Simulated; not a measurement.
# Se4I4As4, PBE: a self-consistent calculation at fixed positions

Program: an electronic-structure code (development build), plane waves with its own PAW datasets. The cell is a slab in vacuum. It was generated, and needn't be a real material.

## Input

Lengths are in Å, energies in eV and positions fractional. Keys for the starting density, mixing and convergence are left out.

```yaml
crystal:
  lattice:
    - [9.026397, 0.0, 0.0]
    - [0.006848, 4.206357, 0.0]
    - [0.0, 0.0, 25.57434525]
  atoms:
    - { symbol: Se, position: [0.069582, 0.061233, 0.47276165] }
    - { symbol: Se, position: [0.341639, 0.491309, 0.53199292] }
    - { symbol: Se, position: [0.910542, 0.950132, 0.33053442] }
    - { symbol: Se, position: [0.537589, 0.472926, 0.66946558] }
    - { symbol: I, position: [0.273163, 0.466358, 0.36866158] }
    - { symbol: I, position: [0.140901, 0.994399, 0.63012212] }
    - { symbol: I, position: [0.687447, 0.524393, 0.43841558] }
    - { symbol: I, position: [0.726768, 0.984632, 0.5652467] }
    - { symbol: As, position: [0.323003, 0.13358, 0.46409902] }
    - { symbol: As, position: [0.089494, 0.630024, 0.54317578] }
    - { symbol: As, position: [0.63809, 0.851903, 0.35149151] }
    - { symbol: As, position: [0.799743, 0.348232, 0.65458778] }
kpoints:
  mp_grid: { grid: [2, 4, 1], shift: [0.0, 0.0, 0.0] }
magnetization:
  spin_polarized: false
scf:
  occupations: { method: fermi_dirac }
hamiltonian:
  pseudopotentials: { kind: paw }
  xc: pbe
basis:
  ecutwfc: 420
efield:
  axis: 3
  dipole_correction: true
```

## Result

- Free energy: -71350.4704 eV per cell, -5945.8725 eV per atom (its zero depends on the PAW datasets)
- Energy extrapolated to zero smearing: -71350.4035 eV per cell
- Valence electrons: 192
- k-points at the start of the run: 6
- Spin: not polarised

Electrons near each atom are the smooth valence density's integral over a sphere (radii in Å: Se 1.40, I 1.40, As 1.40). The spheres may overlap, only waves up to 11 Å⁻¹ are summed, and the values aren't ionic charges.

| Atom | Electrons |
|---|---|
| Se 1 | 14.99 |
| Se 2 | 15.08 |
| Se 3 | 14.67 |
| Se 4 | 14.72 |
| I 5 | 15.00 |
| I 6 | 15.04 |
| I 7 | 15.02 |
| I 8 | 15.01 |
| As 9 | 13.98 |
| As 10 | 13.82 |
| As 11 | 13.60 |
| As 12 | 13.59 |

Long-wave Fourier components of the smooth valence density, as the integral over the cell of the density times exp(-iG·r), in electrons:

| h k l | d, Å | Re | Im |
|---|---|---|---|
| 0 0 1 | 25.574 | -147 | 1.72 |
| 0 0 2 | 12.787 | 49.1 | -2.21 |
| 1 0 0 | 9.026 | 3.83 | -1.08 |
| 0 0 3 | 8.525 | 24.0 | 1.70 |
| 1 0 1 | 8.512 | -5.61 | 7.33 |
| 1 0 -1 | 8.512 | -3.39 | 12.3 |
| 1 0 2 | 7.374 | 7.33 | -31.0 |
| 1 0 -2 | 7.374 | 3.86 | -21.2 |
| 0 0 4 | 6.394 | -28.2 | -1.42 |
| 1 0 3 | 6.198 | -6.72 | 48.5 |
| 1 0 -3 | 6.198 | -4.25 | 15.0 |
| 1 0 4 | 5.217 | 3.32 | -38.6 |
| 1 0 -4 | 5.217 | 4.58 | -2.71 |
| 0 0 5 | 5.115 | -14.1 | 1.95 |

This state isn't known to be the ground state.
